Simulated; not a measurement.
# KF, revPBE: a self-consistent calculation at fixed positions

Program: an electronic-structure code (development build), plane waves with its own PAW datasets. The cell is strained, with displaced atoms. It was generated, and needn't be a real material.

## Input

Lengths are in Å, energies in eV and positions fractional. Keys for the starting density, mixing and convergence are left out.

```yaml
crystal:
  lattice:
    - [-0.076566, 2.559656, 2.625442]
    - [2.535565, -0.137655, 2.686531]
    - [2.45698, 2.54216, -0.05907]
  atoms:
    - { symbol: K, position: [0.007262, 0.992126, 0.001705] }
    - { symbol: F, position: [0.511949, 0.508939, 0.492885] }
kpoints:
  mp_grid: { grid: [6, 6, 6], shift: [0.5, 0.5, 0.5] }
magnetization:
  spin_polarized: false
scf:
  occupations: { method: gaussian, width: 0.0246 }
  lower_state_search: "off"
hamiltonian:
  pseudopotentials: { kind: paw }
  xc: revpbe
basis:
  ecutwfc: 420
```

## Result

- Free energy: -2353.2139 eV per cell, -1176.6069 eV per atom (its zero depends on the PAW datasets)
- Energy extrapolated to zero smearing: -2353.2139 eV per cell
- Valence electrons: 16
- k-points at the start of the run: 108
- Spin: not polarised

Electrons near each atom are the smooth valence density's integral over a sphere (radii in Å: K 1.40, F 0.96). The spheres may overlap, only waves up to 11 Å⁻¹ are summed, and the values aren't ionic charges.

| Atom | Electrons |
|---|---|
| K 1 | 7.91 |
| F 2 | 6.72 |

Long-wave Fourier components of the smooth valence density, as its integral over the cell times exp(-iG·r), in electrons:

| h k l | d, Å | Re | Im |
|---|---|---|---|
| 0 1 0 | 3.121 | -0.46 | 0.58 |
| 1 0 0 | 3.030 | -0.48 | 0.19 |
| 0 0 1 | 2.994 | -0.51 | -0.30 |
| 1 1 1 | 2.909 | -0.53 | 0.44 |
| 1 1 0 | 2.683 | 9.76 | -0.67 |
| 1 0 1 | 2.614 | 9.57 | -0.40 |
| 0 1 1 | 2.531 | 9.28 | 0.11 |
| 0 1 -1 | 1.916 | 6.47 | -0.22 |
| 1 -1 0 | 1.876 | 6.25 | -0.31 |
| 1 0 -1 | 1.842 | 6.05 | -0.52 |
| 1 2 1 | 1.840 | 6.03 | -0.41 |
| 2 1 1 | 1.831 | 5.97 | -0.70 |
| 1 1 2 | 1.766 | 5.63 | -0.18 |
| 1 2 0 | 1.635 | -1.15 | 0.66 |

This state isn't known to be the ground state.
